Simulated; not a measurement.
# Al3Se2Sn2, PBE: a self-consistent calculation at fixed positions

Program: an electronic-structure code (development build), plane waves with its own PAW datasets. The cell is a known structure type with other elements put in, then strained and with its atoms displaced. It was generated, and needn't be a real material.

## Input

Lengths are in Å, energies in eV and positions fractional. Keys for the starting density, mixing and convergence are left out.

```yaml
crystal:
  lattice:
    - [2.867775, 4.972518, -0.066568]
    - [-2.641287, 4.841755, 0.000721]
    - [-0.130455, -3.302472, 4.541491]
  atoms:
    - { symbol: Al, position: [0.971903, 0.015092, 0.480811] }
    - { symbol: Al, position: [0.468387, 0.002616, 0.488367] }
    - { symbol: Al, position: [0.962428, 0.55224, 0.496595] }
    - { symbol: Se, position: [0.286484, 0.276542, 0.859127] }
    - { symbol: Se, position: [0.80187, 0.679466, 0.14163] }
    - { symbol: Sn, position: [0.526757, 0.461088, 0.468318] }
    - { symbol: Sn, position: [0.028097, 0.95595, 0.938833] }
kpoints:
  mp_grid: { grid: [4, 4, 4], shift: [0.0, 0.0, 0.5] }
magnetization:
  spin_polarized: false
scf:
  occupations: { method: fermi_dirac }
  lower_state_search: "off"
hamiltonian:
  pseudopotentials: { kind: paw }
  xc: pbe
basis:
  ecutwfc: 420
```

## Result

- Free energy: -24594.2995 eV per cell, -3513.4714 eV per atom (its zero depends on the PAW datasets)
- Energy extrapolated to zero smearing: -24594.2562 eV per cell
- Valence electrons: 69
- k-points at the start of the run: 32
- Spin: not polarised

Electrons near each atom are the smooth valence density's integral over a sphere (radii in Å: Al 1.40, Se 1.40, Sn 1.40). The spheres may overlap, only waves up to 11 Å⁻¹ are summed, and the values aren't ionic charges.

| Atom | Electrons |
|---|---|
| Al 1 | 3.02 |
| Al 2 | 2.47 |
| Al 3 | 3.09 |
| Se 4 | 15.37 |
| Se 5 | 15.57 |
| Sn 6 | 12.49 |
| Sn 7 | 12.53 |

Long-wave Fourier components of the smooth valence density, as its integral over the cell times exp(-iG·r), in electrons:

| h k l | d, Å | Re | Im |
|---|---|---|---|
| 1 1 -1 | 4.629 | -9.80 | -0.21 |
| 1 0 0 | 4.566 | 2.72 | -0.07 |
| 0 0 1 | 4.518 | 11.7 | 1.56 |
| 0 1 0 | 4.466 | -6.40 | -0.39 |
| 1 0 -1 | 4.023 | -1.50 | -4.04 |
| 1 1 0 | 3.949 | -5.42 | 5.17 |
| 0 1 -1 | 3.840 | -4.50 | -3.93 |
| 2 1 -1 | 2.869 | 31.3 | -13.5 |
| 1 1 -2 | 2.804 | 22.2 | -8.49 |
| 0 1 1 | 2.769 | 23.8 | 9.34 |
| 1 2 -1 | 2.755 | 35.2 | 1.16 |
| 1 -1 0 | 2.752 | 31.0 | -14.3 |
| 1 0 1 | 2.751 | 30.5 | -2.98 |
| 2 1 -2 | 2.449 | 14.5 | -8.65 |

This state isn't known to be the ground state.
